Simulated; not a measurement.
# Nd2K2Pd8, PBE: a self-consistent calculation at fixed positions

Program: an electronic-structure code (development build), plane waves with its own PAW datasets. The cell is a known structure type with other elements put in, then strained and with its atoms displaced. It was generated, and needn't be a real material.

## Input

Lengths are in Å, energies in eV and positions fractional. Keys for the starting density, mixing and convergence are left out.

```yaml
crystal:
  lattice:
    - [5.728378, -0.048904, -0.021617]
    - [-0.048904, 5.831734, -0.013356]
    - [-0.027338, -0.016891, 7.171568]
  atoms:
    - { symbol: Nd, position: [0.257474, 0.25014, 0.502258] }
    - { symbol: Nd, position: [0.7538, 0.74715, 0.489101] }
    - { symbol: K, position: [0.253716, 0.250405, 0.00116] }
    - { symbol: K, position: [0.736007, 0.743399, 0.012395] }
    - { symbol: Pd, position: [0.609575, 0.119999, 0.279796] }
    - { symbol: Pd, position: [0.385403, 0.606665, 0.288429] }
    - { symbol: Pd, position: [0.908779, 0.394548, 0.284638] }
    - { symbol: Pd, position: [0.11947, 0.894447, 0.289143] }
    - { symbol: Pd, position: [0.590008, 0.410009, 0.731794] }
    - { symbol: Pd, position: [0.396493, 0.891778, 0.714724] }
    - { symbol: Pd, position: [0.895725, 0.116768, 0.718753] }
    - { symbol: Pd, position: [0.11841, 0.599583, 0.720301] }
kpoints:
  mp_grid: { grid: [3, 3, 3], shift: [0.5, 0.5, 0.0] }
magnetization:
  spin_polarized: false
scf:
  occupations: { method: fermi_dirac }
  lower_state_search: "off"
hamiltonian:
  pseudopotentials: { kind: paw }
  xc: pbe
basis:
  ecutwfc: 420
```

## Result

- Free energy: -73516.2005 eV per cell, -6126.3500 eV per atom (its zero depends on the PAW datasets)
- Energy extrapolated to zero smearing: -73515.6337 eV per cell
- Valence electrons: 190
- k-points at the start of the run: 14
- Spin: not polarised

Electrons near each atom are the smooth valence density's integral over a sphere (radii in Å: Nd 1.40, K 1.40, Pd 1.40). The spheres may overlap, only waves up to 11 Å⁻¹ are summed, and the values aren't ionic charges.

| Atom | Electrons |
|---|---|
| Nd 1 | 11.97 |
| Nd 2 | 11.87 |
| K 3 | 8.04 |
| K 4 | 8.02 |
| Pd 5 | 17.44 |
| Pd 6 | 17.52 |
| Pd 7 | 17.47 |
| Pd 8 | 17.49 |
| Pd 9 | 17.38 |
| Pd 10 | 17.44 |
| Pd 11 | 17.32 |
| Pd 12 | 17.44 |

Long-wave Fourier components of the smooth valence density, as its integral over the cell times exp(-iG·r), in electrons:

| h k l | d, Å | Re | Im |
|---|---|---|---|
| 0 0 1 | 7.171 | -34.7 | -0.76 |
| 0 1 0 | 5.831 | -3.56 | -0.90 |
| 1 0 0 | 5.728 | -2.09 | -4.81 |
| 0 1 -1 | 4.535 | -0.87 | 0.06 |
| 0 1 1 | 4.514 | -0.48 | -2.77 |
| 1 0 -1 | 4.492 | -2.28 | 4.68 |
| 1 0 1 | 4.459 | -0.39 | 0.17 |
| 1 -1 0 | 4.121 | -12.4 | 2.88 |
| 1 1 0 | 4.052 | 13.2 | -1.00 |
| 0 0 2 | 3.586 | -69.0 | 4.10 |
| 1 -1 -1 | 3.576 | 6.66 | -3.43 |
| 1 -1 1 | 3.570 | 1.61 | 1.99 |
| 1 1 -1 | 3.541 | -4.64 | -1.66 |
| 1 1 1 | 3.515 | -2.73 | 1.61 |

This state isn't known to be the ground state.
